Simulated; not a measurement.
# Cs2F6Ge, r2SCAN: a self-consistent calculation at fixed positions

Program: an electronic-structure code (development build), plane waves with its own PAW datasets. The cell is a known structure type with other elements put in, at an estimated volume. It was generated, and needn't be a real material. It carries a charge of +1 e.

## Input

Lengths are in Å, energies in eV and positions fractional. Keys for the starting density, mixing and convergence are left out.

```yaml
crystal:
  lattice:
    - [5.983843, 0.0, 0.0]
    - [-2.991921, 5.182162, 0.0]
    - [0.0, 0.0, 4.924847]
  atoms:
    - { symbol: Cs, position: [0.3333, 0.6667, 0.695], spin: 0.1111 }
    - { symbol: Cs, position: [0.6667, 0.3333, 0.305], spin: 0.1111 }
    - { symbol: F, position: [0.144, 0.856, 0.213], spin: 0.1111 }
    - { symbol: F, position: [0.144, 0.288, 0.213], spin: 0.1111 }
    - { symbol: F, position: [0.712, 0.856, 0.213], spin: 0.1111 }
    - { symbol: F, position: [0.856, 0.144, 0.787], spin: 0.1111 }
    - { symbol: F, position: [0.288, 0.144, 0.787], spin: 0.1111 }
    - { symbol: F, position: [0.856, 0.712, 0.787], spin: 0.1111 }
    - { symbol: Ge, position: [0.0, 0.0, 0.0], spin: 0.1111 }
kpoints:
  mp_grid: { grid: [4, 4, 4], shift: [0.0, 0.0, 0.0] }
magnetization:
  spin_polarized: true
scf:
  occupations: { method: fermi_dirac, width: 0.0589 }
hamiltonian:
  pseudopotentials: { kind: paw }
  xc: r2scan
basis:
  ecutwfc: 500
total_charge: 1.0
```

## Result

- Free energy: -20544.5521 eV per cell, -2282.7280 eV per atom (its zero depends on the PAW datasets)
- Energy extrapolated to zero smearing: -20544.4981 eV per cell
- Valence electrons: 73
- k-points at the start of the run: 24
- Spin: collinear
- Total spin moment of the cell: about 1.0 μB

Electrons near each atom are the smooth valence density's integral over a sphere (radii in Å: Cs 1.40, F 0.96, Ge 1.40). The spheres may overlap, only waves up to 11 Å⁻¹ are summed, and the values aren't ionic charges. The spin moments are the program's own, from other spheres that don't overlap.

| Atom | Electrons | Spin moment, μB |
|---|---|---|
| Cs 1 | 6.68 | 0.02 |
| Cs 2 | 6.68 | 0.02 |
| F 3 | 6.68 | 0.15 |
| F 4 | 6.68 | 0.15 |
| F 5 | 6.68 | 0.15 |
| F 6 | 6.68 | 0.15 |
| F 7 | 6.68 | 0.15 |
| F 8 | 6.68 | 0.15 |
| Ge 9 | 14.88 | -0.01 |

Long-wave Fourier components of the smooth valence density, as the integral over the cell of the density times exp(-iG·r), in electrons:

| h k l | d, Å | Re | Im |
|---|---|---|---|
| 0 1 0 | 5.182 | 18.6 | 0.00 |
| 1 0 0 | 5.182 | 18.6 | 0.00 |
| 1 -1 0 | 5.182 | 18.6 | 0.00 |
| 0 0 1 | 4.925 | 16.4 | 0.00 |
| 0 1 1 | 3.570 | 14.5 | 0.00 |
| 0 1 -1 | 3.570 | 13.9 | 0.00 |
| 1 0 1 | 3.570 | 13.9 | 0.00 |
| 1 0 -1 | 3.570 | 14.5 | 0.00 |
| 1 -1 1 | 3.570 | 14.5 | 0.00 |
| 1 -1 -1 | 3.570 | 13.9 | 0.00 |
| 1 1 0 | 2.992 | 6.37 | 0.00 |
| 1 -2 0 | 2.992 | 6.37 | 0.00 |
| 2 -1 0 | 2.992 | 6.37 | 0.00 |
| 0 2 0 | 2.591 | -6.97 | 0.00 |

This state isn't known to be the ground state.
